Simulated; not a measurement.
# NdC2Sb2, r2SCAN: a self-consistent calculation at fixed positions

Program: an electronic-structure code (development build), plane waves with its own PAW datasets. The cell is a known structure type with other elements put in, at an estimated volume. It was generated, and needn't be a real material.

## Input

Lengths are in Å, energies in eV and positions fractional. Keys for the starting density, mixing and convergence are left out.

```yaml
crystal:
  lattice:
    - [0.0, 4.345802, 0.0]
    - [4.345802, 0.0, 0.0]
    - [2.172901, 2.172901, -5.422049]
  atoms:
    - { symbol: Nd, position: [0.0, 0.0, 0.0] }
    - { symbol: C, position: [0.75, 0.25, 0.5] }
    - { symbol: C, position: [0.25, 0.75, 0.5] }
    - { symbol: Sb, position: [0.3755, 0.3755, 0.249] }
    - { symbol: Sb, position: [0.6245, 0.6245, 0.751] }
kpoints:
  mp_grid: { grid: [5, 5, 4], shift: [0.5, 0.5, 0.5] }
magnetization:
  spin_polarized: false
scf:
  occupations: { method: gaussian, width: 0.0117 }
  lower_state_search: standard
hamiltonian:
  pseudopotentials: { kind: paw }
  xc: r2scan
basis:
  ecutwfc: 500
```

## Result

- Free energy: -20836.9012 eV per cell, -4167.3802 eV per atom (its zero depends on the PAW datasets)
- Energy extrapolated to zero smearing: -20836.9004 eV per cell
- Valence electrons: 52
- k-points at the start of the run: 30
- Spin: not polarised

Electrons near each atom are the smooth valence density's integral over a sphere (radii in Å: Nd 1.40, C 1.06, Sb 1.40). The spheres may overlap, only waves up to 11 Å⁻¹ are summed, and the values aren't ionic charges.

| Atom | Electrons |
|---|---|
| Nd 1 | 11.49 |
| C 2 | 3.26 |
| C 3 | 3.26 |
| Sb 4 | 13.12 |
| Sb 5 | 13.12 |

Long-wave Fourier components of the smooth valence density, as its integral over the cell times exp(-iG·r), in electrons:

| h k l | d, Å | Re | Im |
|---|---|---|---|
| 0 0 1 | 5.422 | 4.03 | 0.00 |
| 0 1 0 | 4.034 | -6.66 | 0.00 |
| 0 1 1 | 4.034 | -6.66 | 0.00 |
| 1 0 0 | 4.034 | -6.66 | 0.00 |
| 1 0 1 | 4.034 | -6.66 | 0.00 |
| 1 1 1 | 3.073 | 20.0 | 0.00 |
| 1 -1 0 | 3.073 | 20.0 | 0.00 |
| 0 1 2 | 2.779 | 17.5 | 0.00 |
| 0 1 -1 | 2.779 | 17.5 | 0.00 |
| 1 0 2 | 2.779 | 17.5 | 0.00 |
| 1 0 -1 | 2.779 | 17.5 | 0.00 |
| 0 0 2 | 2.711 | -6.38 | 0.00 |
| 1 1 0 | 2.673 | 9.68 | 0.00 |
| 1 1 2 | 2.673 | 9.69 | 0.00 |

This state isn't known to be the ground state.
